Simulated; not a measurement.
# Ge2Mn2Au8Li4, a composed functional: a self-consistent calculation at fixed positions

Program: an electronic-structure code (development build), plane waves with its own PAW datasets. The cell is a known structure type with other elements put in, at an estimated volume. It was generated, and needn't be a real material.

## Input

Lengths are in Å, energies in eV and positions fractional. Keys for the starting density, mixing and convergence are left out.

```yaml
crystal:
  lattice:
    - [6.07987, 0.0, 0.0]
    - [0.0, 6.385184, 0.0]
    - [-0.09361, 0.0, 7.661653]
  atoms:
    - { symbol: Ge, position: [0.8108, 0.3221, 0.0222] }
    - { symbol: Ge, position: [0.3108, 0.6779, 0.5222] }
    - { symbol: Mn, position: [0.3098, 0.1776, 0.7667] }
    - { symbol: Mn, position: [0.8098, 0.8224, 0.2667] }
    - { symbol: Au, position: [0.1709, 0.3152, 0.0132] }
    - { symbol: Au, position: [0.6709, 0.6848, 0.5132] }
    - { symbol: Au, position: [0.6824, 0.1812, 0.7831] }
    - { symbol: Au, position: [0.1824, 0.8188, 0.2831] }
    - { symbol: Au, position: [0.6945, 0.648, 0.0291] }
    - { symbol: Au, position: [0.1945, 0.352, 0.5291] }
    - { symbol: Au, position: [0.6965, 0.1572, 0.2561] }
    - { symbol: Au, position: [0.1965, 0.8428, 0.7561] }
    - { symbol: Li, position: [0.307, 0.173, 0.287] }
    - { symbol: Li, position: [0.807, 0.827, 0.787] }
    - { symbol: Li, position: [0.314, 0.672, 0.995] }
    - { symbol: Li, position: [0.814, 0.328, 0.495] }
kpoints:
  mp_grid: { grid: [3, 3, 3], shift: [0.0, 0.0, 0.0] }
magnetization:
  spin_polarized: false
scf:
  occupations: { method: fermi_dirac }
  lower_state_search: "off"
hamiltonian:
  pseudopotentials: { kind: paw }
  xc:
    exchange: { pbe: { weight: 1.0, kappa: 0.624, mu: 0.109 } }
    correlation: { pbe: { weight: 1.0, beta: 0.0619 } }
basis:
  ecutwfc: 420
```

## Result

- Free energy: -120735.6083 eV per cell, -7545.9755 eV per atom (its zero depends on the PAW datasets)
- Energy extrapolated to zero smearing: -120735.3688 eV per cell
- Valence electrons: 222
- k-points at the start of the run: 10
- Spin: not polarised

Electrons near each atom are the smooth valence density's integral over a sphere (radii in Å: Ge 1.40, Mn 1.40, Au 1.40, Li 1.40). The spheres may overlap, only waves up to 11 Å⁻¹ are summed, and the values aren't ionic charges.

| Atom | Electrons |
|---|---|
| Ge 1 | 14.37 |
| Ge 2 | 14.37 |
| Mn 3 | 15.37 |
| Mn 4 | 15.37 |
| Au 5 | 18.12 |
| Au 6 | 18.12 |
| Au 7 | 18.13 |
| Au 8 | 18.13 |
| Au 9 | 18.16 |
| Au 10 | 18.16 |
| Au 11 | 18.15 |
| Au 12 | 18.15 |
| Li 13 | 3.43 |
| Li 14 | 3.43 |
| Li 15 | 3.42 |
| Li 16 | 3.42 |

Long-wave Fourier components of the smooth valence density, as its integral over the cell times exp(-iG·r), in electrons:

| h k l | d, Å | Re | Im |
|---|---|---|---|
| 0 1 0 | 6.385 | 0.07 | 0.00 |
| 0 1 1 | 4.905 | 19.7 | -27.2 |
| 0 1 -1 | 4.905 | -19.7 | -27.2 |
| 1 0 -1 | 4.791 | -18.8 | 32.6 |
| 1 0 1 | 4.734 | 35.3 | 11.4 |
| 1 1 0 | 4.403 | -0.06 | -1.51 |
| 1 -1 0 | 4.403 | 0.06 | 1.51 |
| 1 1 -1 | 3.832 | -12.0 | -8.64 |
| 1 -1 -1 | 3.832 | -12.0 | -8.64 |
| 0 0 2 | 3.831 | -1.37 | -0.05 |
| 1 1 1 | 3.803 | 5.02 | -14.3 |
| 1 -1 1 | 3.803 | 5.02 | -14.3 |
| 0 1 2 | 3.285 | -68.6 | 17.5 |
| 0 1 -2 | 3.285 | -68.6 | -17.5 |

This state isn't known to be the ground state.
